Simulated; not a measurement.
# Tl4Os2Sm2, r2SCAN: a self-consistent calculation at fixed positions

Program: an electronic-structure code (development build), plane waves with its own PAW datasets. The cell is a known structure type with other elements put in, at an estimated volume. It was generated, and needn't be a real material.

## Input

Lengths are in Å, energies in eV and positions fractional. Keys for the starting density, mixing and convergence are left out.

```yaml
crystal:
  lattice:
    - [4.482912, 0.0, 0.0]
    - [2.241456, -5.487977, 0.0]
    - [0.0, 0.0, -8.124281]
  atoms:
    - { symbol: Tl, position: [0.14675, 0.7065, 0.44842] }
    - { symbol: Tl, position: [0.85325, 0.2935, 0.94842] }
    - { symbol: Tl, position: [0.85325, 0.2935, 0.55158] }
    - { symbol: Tl, position: [0.14675, 0.7065, 0.05158] }
    - { symbol: Os, position: [0.28169, 0.43662, 0.75] }
    - { symbol: Os, position: [0.71831, 0.56338, 0.25] }
    - { symbol: Sm, position: [0.43484, 0.13032, 0.25] }
    - { symbol: Sm, position: [0.56516, 0.86968, 0.75] }
kpoints:
  mp_grid: { grid: [4, 4, 3], shift: [0.0, 0.5, 0.5] }
magnetization:
  spin_polarized: false
scf:
  occupations: { method: fermi_dirac, width: 0.1423 }
  lower_state_search: standard
hamiltonian:
  pseudopotentials: { kind: paw }
  xc: r2scan
basis:
  ecutwfc: 500
```

## Result

- Free energy: -85135.0065 eV per cell, -10641.8758 eV per atom (its zero depends on the PAW datasets)
- Energy extrapolated to zero smearing: -85134.6031 eV per cell
- Valence electrons: 116
- k-points at the start of the run: 12
- Spin: not polarised

Electrons near each atom are the smooth valence density's integral over a sphere (radii in Å: Tl 1.40, Os 1.40, Sm 1.40). The spheres may overlap, only waves up to 11 Å⁻¹ are summed, and the values aren't ionic charges.

| Atom | Electrons |
|---|---|
| Tl 1 | 11.41 |
| Tl 2 | 11.41 |
| Tl 3 | 11.41 |
| Tl 4 | 11.41 |
| Os 5 | 14.74 |
| Os 6 | 14.74 |
| Sm 7 | 13.63 |
| Sm 8 | 13.63 |

Long-wave Fourier components of the smooth valence density, as its integral over the cell times exp(-iG·r), in electrons:

| h k l | d, Å | Re | Im |
|---|---|---|---|
| 0 1 0 | 5.488 | -18.8 | 0.00 |
| 0 1 1 | 4.548 | 4.38 | 0.00 |
| 0 1 -1 | 4.548 | -4.38 | 0.00 |
| 1 0 0 | 4.150 | -2.99 | 0.00 |
| 1 1 0 | 4.150 | -2.99 | 0.00 |
| 0 0 2 | 4.062 | -16.8 | 0.00 |
| 1 0 1 | 3.696 | 4.86 | 0.00 |
| 1 0 -1 | 3.696 | -4.86 | 0.00 |
| 1 1 1 | 3.696 | -4.86 | 0.00 |
| 1 1 -1 | 3.696 | 4.86 | 0.00 |
| 0 1 2 | 3.265 | -0.91 | 0.00 |
| 0 1 -2 | 3.265 | -0.91 | 0.00 |
| 1 0 2 | 2.903 | 31.9 | 0.00 |
| 1 0 -2 | 2.903 | 31.9 | 0.00 |

This state isn't known to be the ground state.
